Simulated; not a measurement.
# Cr2Cl4, PBEsol: a self-consistent calculation at fixed positions

Program: an electronic-structure code (development build), plane waves with its own PAW datasets. The cell is strained, with displaced atoms. It was generated, and needn't be a real material.

## Input

Lengths are in Å, energies in eV and positions fractional. Keys for the starting density, mixing and convergence are left out.

```yaml
crystal:
  lattice:
    - [6.399958, 0.012679, -0.005632]
    - [0.011408, 5.754854, -0.003592]
    - [-0.00296, -0.002098, 3.368077]
  atoms:
    - { symbol: Cr, position: [0.004925, 0.00171, 0.005855], spin: 3, spin_axis: [-0.25173, -0.86408, -0.4359] }
    - { symbol: Cr, position: [0.497743, 0.496242, 0.486863], spin: 3, spin_axis: [-0.21099, 0.68217, 0.70009] }
    - { symbol: Cl, position: [0.352746, 0.282266, 0.992896] }
    - { symbol: Cl, position: [0.63711, 0.725847, 0.999079] }
    - { symbol: Cl, position: [0.865786, 0.225602, 0.514011] }
    - { symbol: Cl, position: [0.145862, 0.765801, 0.498052] }
kpoints:
  mp_grid: { grid: [3, 3, 5], shift: [0.0, 0.0, 0.0] }
magnetization:
  noncollinear: true
  spin_orbit: false
scf:
  occupations: { method: fermi_dirac }
hamiltonian:
  pseudopotentials: { kind: paw }
  xc: pbesol
basis:
  ecutwfc: 420
```

## Result

- Free energy: -10946.6385 eV per cell, -1824.4398 eV per atom (its zero depends on the PAW datasets)
- Energy extrapolated to zero smearing: -10946.6319 eV per cell
- Valence electrons: 56
- k-points at the start of the run: 23
- Spin: spinor wavefunctions
- Total spin moment of the cell: about (-2.5, -1.0, 1.4) μB

Electrons near each atom are the smooth valence density's integral over a sphere (radii in Å: Cr 1.40, Cl 1.28). The spheres may overlap, only waves up to 11 Å⁻¹ are summed, and the values aren't ionic charges. The spin moments are the program's own, under a smooth weight round each atom that overlaps its neighbours', so an atom can show some of a neighbour's spin and they needn't add up to the total.

| Atom | Electrons | Spin moment (x, y, z), μB |
|---|---|---|
| Cr 1 | 13.32 | -1.11, -2.77, -1.13 |
| Cr 2 | 13.38 | -0.98, 1.93, 2.31 |
| Cl 3 | 6.32 | -0.04, 0.04, 0.07 |
| Cl 4 | 6.29 | -0.03, 0.03, 0.06 |
| Cl 5 | 6.31 | -0.04, -0.07, -0.02 |
| Cl 6 | 6.29 | -0.04, -0.05, -0.01 |

Long-wave Fourier components of the smooth valence density, as the integral over the cell of the density times exp(-iG·r), in electrons:

| h k l | d, Å | Re | Im |
|---|---|---|---|
| 1 0 0 | 6.400 | 0.12 | -1.08 |
| 0 1 0 | 5.755 | -0.58 | -0.31 |
| 1 1 0 | 4.288 | 24.2 | -0.17 |
| 1 -1 0 | 4.271 | 24.2 | 0.60 |
| 0 0 1 | 3.368 | 0.04 | -0.69 |
| 2 0 0 | 3.200 | 16.5 | -0.31 |
| 1 0 -1 | 2.983 | 10.0 | -0.62 |
| 1 0 1 | 2.978 | 9.66 | 0.39 |
| 0 1 -1 | 2.908 | 15.8 | -0.32 |
| 0 1 1 | 2.905 | 16.7 | 0.55 |
| 0 2 0 | 2.877 | 5.87 | 0.19 |
| 2 1 0 | 2.801 | 12.2 | -1.16 |
| 2 -1 0 | 2.792 | -11.9 | -0.38 |
| 1 1 -1 | 2.651 | -8.65 | 0.27 |

This state isn't known to be the ground state.
